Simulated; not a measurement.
# Sb2Be2Na2, r2SCAN: a self-consistent calculation at fixed positions

Program: an electronic-structure code (development build), plane waves with its own PAW datasets. The cell is strained, with displaced atoms. It was generated, and needn't be a real material.

## Input

Lengths are in Å, energies in eV and positions fractional. Keys for the starting density, mixing and convergence are left out.

```yaml
crystal:
  lattice:
    - [4.19977, 0.065406, 0.009471]
    - [-2.043242, 3.566677, 0.008529]
    - [0.021301, 0.034448, 9.23883]
  atoms:
    - { symbol: Sb, position: [0.344787, 0.609168, 0.221973] }
    - { symbol: Sb, position: [0.685324, 0.321236, 0.740516] }
    - { symbol: Be, position: [0.320588, 0.666512, 0.771931] }
    - { symbol: Be, position: [0.558258, 0.299842, 0.253916] }
    - { symbol: Na, position: [0.080431, 0.998882, 0.015451] }
    - { symbol: Na, position: [0.042726, 0.027208, 0.50796] }
kpoints:
  mp_grid: { grid: [5, 5, 2], shift: [0.0, 0.0, 0.5] }
magnetization:
  spin_polarized: false
scf:
  occupations: { method: fermi_dirac }
  lower_state_search: "off"
hamiltonian:
  pseudopotentials: { kind: paw }
  xc: r2scan
basis:
  ecutwfc: 500
```

## Result

- Free energy: -16161.7962 eV per cell, -2693.6327 eV per atom (its zero depends on the PAW datasets)
- Energy extrapolated to zero smearing: -16161.7866 eV per cell
- Valence electrons: 52
- k-points at the start of the run: 25
- Spin: not polarised

Electrons near each atom are the smooth valence density's integral over a sphere (radii in Å: Sb 1.40, Be 1.31, Na 1.40). The spheres may overlap, only waves up to 11 Å⁻¹ are summed, and the values aren't ionic charges.

| Atom | Electrons |
|---|---|
| Sb 1 | 13.48 |
| Sb 2 | 13.31 |
| Be 3 | 1.77 |
| Be 4 | 2.23 |
| Na 5 | 8.28 |
| Na 6 | 8.21 |

Long-wave Fourier components of the smooth valence density, as the integral over the cell of the density times exp(-iG·r), in electrons:

| h k l | d, Å | Re | Im |
|---|---|---|---|
| 0 0 1 | 9.239 | 1.81 | -0.22 |
| 0 0 2 | 4.619 | -10.0 | -7.37 |
| 1 0 0 | 3.677 | 2.03 | -4.86 |
| 0 1 0 | 3.598 | 1.01 | -4.02 |
| 1 -1 0 | 3.578 | 5.20 | -1.84 |
| 1 0 1 | 3.425 | -17.9 | -1.91 |
| 1 0 -1 | 3.407 | 15.1 | -5.24 |
| 0 1 1 | 3.361 | 12.7 | 5.73 |
| 0 1 -1 | 3.344 | -14.7 | 0.11 |
| 1 -1 1 | 3.337 | 14.6 | -6.69 |
| 1 -1 -1 | 3.336 | -16.0 | 5.66 |
| 0 0 3 | 3.079 | -3.40 | -1.95 |
| 1 0 2 | 2.887 | 18.3 | -5.42 |
| 1 0 -2 | 2.866 | 22.6 | -5.97 |

This state isn't known to be the ground state.
